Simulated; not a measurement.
# Ge4Se4, r2SCAN: a self-consistent calculation at fixed positions

Program: an electronic-structure code (development build), plane waves with its own PAW datasets. The cell is a known structure type with other elements put in, at an estimated volume, with no exact symmetry. It was generated, and needn't be a real material.

## Input

Lengths are in Å, energies in eV and positions fractional. Keys for the starting density, mixing and convergence are left out.

```yaml
crystal:
  lattice:
    - [10.9044402, -0.17961626, 0.1548387]
    - [-0.06274543, 3.78161673, -0.11383579]
    - [0.063748, -0.13416357, 4.62252949]
  atoms:
    - { symbol: Ge, position: [0.376989, 0.248025, 0.176738] }
    - { symbol: Ge, position: [0.123193, 0.768194, 0.677865] }
    - { symbol: Ge, position: [0.867839, 0.263176, 0.318371] }
    - { symbol: Ge, position: [0.623514, 0.727936, 0.85121] }
    - { symbol: Se, position: [0.145205, 0.261805, 0.122557] }
    - { symbol: Se, position: [0.366034, 0.741677, 0.599329] }
    - { symbol: Se, position: [0.642828, 0.257208, 0.401412] }
    - { symbol: Se, position: [0.862368, 0.741533, 0.891666] }
kpoints:
  mp_grid: { grid: [2, 5, 4], shift: [0.0, 0.5, 0.0] }
magnetization:
  spin_polarized: false
scf:
  occupations: { method: fermi_dirac }
  lower_state_search: "off"
hamiltonian:
  pseudopotentials: { kind: paw }
  xc: r2scan
basis:
  ecutwfc: 500
```

## Result

- Free energy: -39124.4752 eV per cell, -4890.5594 eV per atom (its zero depends on the PAW datasets)
- Energy extrapolated to zero smearing: -39124.4591 eV per cell
- Valence electrons: 120
- k-points at the start of the run: 22
- Spin: not polarised

Electrons near each atom are the smooth valence density's integral over a sphere (radii in Å: Ge 1.40, Se 1.40). The spheres may overlap, only waves up to 11 Å⁻¹ are summed, and the values aren't ionic charges.

| Atom | Electrons |
|---|---|
| Ge 1 | 12.56 |
| Ge 2 | 12.46 |
| Ge 3 | 12.61 |
| Ge 4 | 12.48 |
| Se 5 | 14.99 |
| Se 6 | 15.00 |
| Se 7 | 15.04 |
| Se 8 | 14.99 |

Long-wave Fourier components of the smooth valence density, as the integral over the cell of the density times exp(-iG·r), in electrons:

| h k l | d, Å | Re | Im |
|---|---|---|---|
| 1 0 0 | 10.897 | -0.99 | 0.64 |
| 2 0 0 | 5.449 | -10.7 | 0.53 |
| 0 0 1 | 4.615 | 0.37 | -2.07 |
| 1 0 1 | 4.291 | 10.3 | 1.54 |
| 1 0 -1 | 4.210 | 11.4 | 0.55 |
| 0 1 0 | 3.775 | -3.78 | -0.17 |
| 3 0 0 | 3.632 | -1.87 | -1.59 |
| 1 -1 0 | 3.603 | 0.84 | -2.75 |
| 2 0 1 | 3.569 | 7.34 | 2.03 |
| 1 1 0 | 3.533 | 1.10 | -1.87 |
| 2 0 -1 | 3.476 | -6.98 | -3.19 |
| 2 -1 0 | 3.151 | 5.41 | -3.62 |
| 2 1 0 | 3.058 | -4.05 | 2.91 |
| 0 1 -1 | 3.010 | 59.6 | 1.20 |

This state isn't known to be the ground state.
